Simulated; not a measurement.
# HgTl2S4, a composed functional: a self-consistent calculation at fixed positions

Program: an electronic-structure code (development build), plane waves with its own PAW datasets. The cell is a known structure type with other elements put in, at an estimated volume. It was generated, and needn't be a real material.

## Input

Lengths are in Å, energies in eV and positions fractional. Keys for the starting density, mixing and convergence are left out.

```yaml
crystal:
  lattice:
    - [0.0, 5.842387, 0.0]
    - [5.842387, 0.0, 0.0]
    - [2.921194, 2.921194, -5.427846]
  atoms:
    - { symbol: Hg, position: [0.0, 0.0, 0.0] }
    - { symbol: Tl, position: [0.5, 0.5, 0.0] }
    - { symbol: Tl, position: [0.75, 0.25, 0.5] }
    - { symbol: S, position: [0.4049, 0.4092, 0.7252] }
    - { symbol: S, position: [0.5908, 0.1301, 0.2748] }
    - { symbol: S, position: [0.8699, 0.8656, 0.7252] }
    - { symbol: S, position: [0.1344, 0.5951, 0.2748] }
kpoints:
  mp_grid: { grid: [2, 2, 2], shift: [0, 0, 0] }
magnetization:
  spin_polarized: false
scf:
  occupations: { method: fermi_dirac }
hamiltonian:
  pseudopotentials: { kind: paw }
  xc: { exchange: pbe, correlation: pbe, exx: { coeff: 0.08 } }
total_charge: -2
basis:
  ecutwfc: 420
```

## Result

The hybrid ran on the mesh above. Its free energy and density were then corrected to a 4×4×4 mesh, by adding the change that a PBE run showed between the two meshes.

- Free energy: -40294.9009 eV per cell, -5756.4144 eV per atom (its zero depends on the PAW datasets)
- Valence electrons: 72
- k-points at the start of the run: 4
- Spin: not polarised

Electrons near each atom are the smooth valence density's integral over a sphere (radii in Å: Hg 1.40, Tl 1.40, S 1.32). The spheres may overlap, only waves up to 11 Å⁻¹ are summed, and the values aren't ionic charges.

| Atom | Electrons |
|---|---|
| Hg 1 | 18.72 |
| Tl 2 | 11.68 |
| Tl 3 | 11.68 |
| S 4 | 5.51 |
| S 5 | 5.51 |
| S 6 | 5.51 |
| S 7 | 5.51 |

Long-wave Fourier components of the smooth valence density, as its integral over the cell times exp(-iG·r), in electrons:

| h k l | d, Å | Re | Im |
|---|---|---|---|
| 0 0 1 | 5.428 | 14.1 | 0.00 |
| 0 1 0 | 5.145 | 5.22 | -9.90 |
| 0 1 1 | 5.145 | 5.22 | 9.90 |
| 1 0 0 | 5.145 | 5.22 | 9.90 |
| 1 0 1 | 5.145 | 5.22 | -9.90 |
| 1 -1 0 | 4.131 | 15.6 | 0.00 |
| 1 1 1 | 4.131 | 15.6 | 0.00 |
| 1 -1 1 | 3.287 | 28.5 | 12.0 |
| 1 -1 -1 | 3.287 | 28.5 | -12.0 |
| 1 1 0 | 3.287 | 28.5 | 12.0 |
| 1 1 2 | 3.287 | 28.5 | -12.0 |
| 0 1 2 | 3.076 | 6.94 | -7.02 |
| 0 1 -1 | 3.076 | 6.94 | 7.02 |
| 1 0 2 | 3.076 | 6.94 | 7.02 |

This state isn't known to be the ground state.
